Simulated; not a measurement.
# I2Cs2Br4, a composed functional: a self-consistent calculation at fixed positions

Program: an electronic-structure code (development build), plane waves with its own PAW datasets. The cell is a crystal's, with a point defect. It was generated, and needn't be a real material.

## Input

Lengths are in Å, energies in eV and positions fractional. Keys for the starting density, mixing and convergence are left out.

```yaml
crystal:
  lattice:
    - [-4.388822, 4.382845, 4.694648]
    - [4.37928, -4.380307, 4.683361]
    - [4.390564, 4.382049, -4.692277]
  atoms:
    - { symbol: I, position: [0.314537, 0.330605, 0.016997] }
    - { symbol: I, position: [0.655796, 0.636378, 0.00651] }
    - { symbol: Cs, position: [0.763997, 0.221851, 0.462701] }
    - { symbol: Cs, position: [0.247131, 0.786621, 0.52336] }
    - { symbol: Br, position: [0.257138, 0.246786, 0.432654] }
    - { symbol: Br, position: [0.2074, 0.776708, 0.021124] }
    - { symbol: Br, position: [0.83141, 0.849686, 0.593076] }
    - { symbol: Br, position: [0.72544, 0.20257, 0.999163] }
kpoints:
  mp_grid: { grid: [3, 3, 3], shift: [0.0, 0.0, 0.5] }
magnetization:
  spin_polarized: false
scf:
  occupations: { method: fermi_dirac }
  lower_state_search: "off"
hamiltonian:
  pseudopotentials: { kind: paw }
  xc: { exchange: r2scan, correlation: pbesol }
basis:
  ecutwfc: 500
```

## Result

- Free energy: -37669.6900 eV per cell, -4708.7112 eV per atom (its zero depends on the PAW datasets)
- Energy extrapolated to zero smearing: -37669.5235 eV per cell
- Valence electrons: 80
- k-points at the start of the run: 14
- Spin: not polarised

Electrons near each atom are the smooth valence density's integral over a sphere (radii in Å: I 1.40, Cs 1.40, Br 1.40). The spheres may overlap, only waves up to 11 Å⁻¹ are summed, and the values aren't ionic charges.

| Atom | Electrons |
|---|---|
| I 1 | 14.83 |
| I 2 | 14.84 |
| Cs 3 | 6.68 |
| Cs 4 | 6.68 |
| Br 5 | 5.95 |
| Br 6 | 5.95 |
| Br 7 | 5.97 |
| Br 8 | 5.98 |

Long-wave Fourier components of the smooth valence density, as its integral over the cell times exp(-iG·r), in electrons:

| h k l | d, Å | Re | Im |
|---|---|---|---|
| 1 0 -1 | 6.412 | -11.9 | -2.19 |
| 1 0 0 | 6.405 | -10.2 | -1.93 |
| 0 1 -1 | 6.402 | -12.1 | -3.06 |
| 0 1 0 | 6.399 | -7.86 | -2.76 |
| 0 0 1 | 6.201 | 17.6 | -2.65 |
| 1 -1 0 | 6.198 | 16.9 | -1.52 |
| 1 1 -1 | 4.689 | -5.08 | -3.69 |
| 1 -1 -1 | 4.385 | 18.1 | -1.55 |
| 1 -1 1 | 4.382 | 17.9 | -2.04 |
| 2 0 -1 | 3.743 | -4.74 | -11.7 |
| 1 1 -2 | 3.742 | -2.19 | 0.84 |
| 1 1 0 | 3.738 | 0.02 | 3.32 |
| 0 2 -1 | 3.736 | -0.55 | -8.64 |
| 1 0 -2 | 3.620 | -10.0 | -1.57 |

This state isn't known to be the ground state.
